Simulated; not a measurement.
# H, PBE: a self-consistent calculation at fixed positions

Program: an electronic-structure code (development build), plane waves with its own PAW datasets. The cell is a known structure type with other elements put in, then strained and with its atoms displaced. It was generated, and needn't be a real material.

## Input

Lengths are in Å, energies in eV and positions fractional. Keys for the starting density, mixing and convergence are left out.

```yaml
crystal:
  lattice:
    - [0.01964, 1.443352, 1.502774]
    - [1.45496, -0.008519, 1.530934]
    - [1.4566, 1.473151, -0.010159]
  atoms:
    - { symbol: H, position: [0.085343, 0.060604, 0.965095] }
kpoints:
  mp_grid: { grid: [10, 10, 10], shift: [0.0, 0.5, 0.5] }
magnetization:
  spin_polarized: false
scf:
  occupations: { method: fermi_dirac }
  lower_state_search: "off"
hamiltonian:
  pseudopotentials: { kind: paw }
  xc: pbe
basis:
  ecutwfc: 420
```

## Result

- Free energy: -14.2103 eV per cell, -14.2103 eV per atom (its zero depends on the PAW datasets)
- Energy extrapolated to zero smearing: -14.2066 eV per cell
- Valence electrons: 1
- k-points at the start of the run: 500
- Spin: not polarised

Electrons near each atom are the smooth valence density's integral over a sphere (radii in Å: H 0.66). The spheres may overlap, only waves up to 11 Å⁻¹ are summed, and the values aren't ionic charges.

| Atom | Electrons |
|---|---|
| H 1 | 0.41 |

Long-wave Fourier components of the smooth valence density, as its integral over the cell times exp(-iG·r), in electrons:

| h k l | d, Å | Re | Im |
|---|---|---|---|
| 0 0 1 | 1.720 | 0.21 | 0.05 |
| 0 1 0 | 1.716 | 0.20 | -0.08 |
| 1 1 1 | 1.705 | 0.16 | -0.13 |
| 1 0 0 | 1.674 | 0.17 | -0.10 |
| 1 1 0 | 1.522 | 0.10 | -0.13 |
| 1 0 1 | 1.462 | 0.14 | -0.05 |
| 0 1 1 | 1.446 | 0.14 | -0.02 |
| 0 1 -1 | 1.068 | 0.05 | -0.04 |
| 1 2 1 | 1.055 | 0.03 | -0.06 |
| 1 0 -1 | 1.042 | 0.04 | -0.04 |
| 2 1 1 | 1.041 | 0.02 | -0.06 |
| 1 1 2 | 1.036 | 0.05 | -0.03 |
| 1 -1 0 | 1.020 | 0.06 | -0.01 |
| 1 2 0 | 0.918 | 0.01 | -0.04 |

This state isn't known to be the ground state.
